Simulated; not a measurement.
# BiCm, r2SCAN: a self-consistent calculation at fixed positions

Program: an electronic-structure code (development build), plane waves with its own PAW datasets. The cell matches entry 1527406 of the Crystallography Open Database, at 1.042 times its volume per atom.

## Input

Lengths are in Å, energies in eV and positions fractional. Keys for the starting density, mixing and convergence are left out.

```yaml
crystal:
  lattice:
    - [0.0, 3.207205, 3.207205]
    - [3.207205, 0.0, 3.207205]
    - [3.207205, 3.207205, 0.0]
  atoms:
    - { symbol: Bi, position: [0.0, 0.0, 0.0] }
    - { symbol: Cm, position: [0.5, 0.5, 0.5] }
kpoints:
  mp_grid: { grid: [5, 5, 5], shift: [0.0, 0.0, 0.0] }
magnetization:
  spin_polarized: false
scf:
  occupations: { method: gaussian, width: 0.0491 }
  lower_state_search: "off"
hamiltonian:
  pseudopotentials: { kind: paw }
  xc: r2scan
basis:
  ecutwfc: 500
```

## Result

- Free energy: -28606.0667 eV per cell, -14303.0333 eV per atom (its zero depends on the PAW datasets)
- Energy extrapolated to zero smearing: -28606.0524 eV per cell
- Valence electrons: 33
- k-points at the start of the run: 10
- Spin: not polarised

Electrons near each atom are the smooth valence density's integral over a sphere (radii in Å: Bi 1.40, Cm 1.40). The spheres may overlap, only waves up to 11 Å⁻¹ are summed, and the values aren't ionic charges.

| Atom | Electrons |
|---|---|
| Bi 1 | 13.08 |
| Cm 2 | 15.39 |

Long-wave Fourier components of the smooth valence density, as its integral over the cell times exp(-iG·r), in electrons:

| h k l | d, Å | Re | Im |
|---|---|---|---|
| 0 0 1 | 3.703 | -1.81 | 0.00 |
| 0 1 0 | 3.703 | -1.81 | 0.00 |
| 1 0 0 | 3.703 | -1.81 | 0.00 |
| 1 1 1 | 3.703 | -1.81 | 0.00 |
| 0 1 1 | 3.207 | 18.8 | 0.00 |
| 1 0 1 | 3.207 | 18.8 | 0.00 |
| 1 1 0 | 3.207 | 18.8 | 0.00 |
| 0 1 -1 | 2.268 | 12.2 | 0.00 |
| 1 0 -1 | 2.268 | 12.2 | 0.00 |
| 1 1 2 | 2.268 | 12.2 | 0.00 |
| 1 2 1 | 2.268 | 12.2 | 0.00 |
| 1 -1 0 | 2.268 | 12.2 | 0.00 |
| 2 1 1 | 2.268 | 12.2 | 0.00 |
| 1 1 -1 | 1.934 | -1.23 | 0.00 |

A later search on this cell and these settings reached a state 304 meV per atom lower, so the state above isn't the ground state.
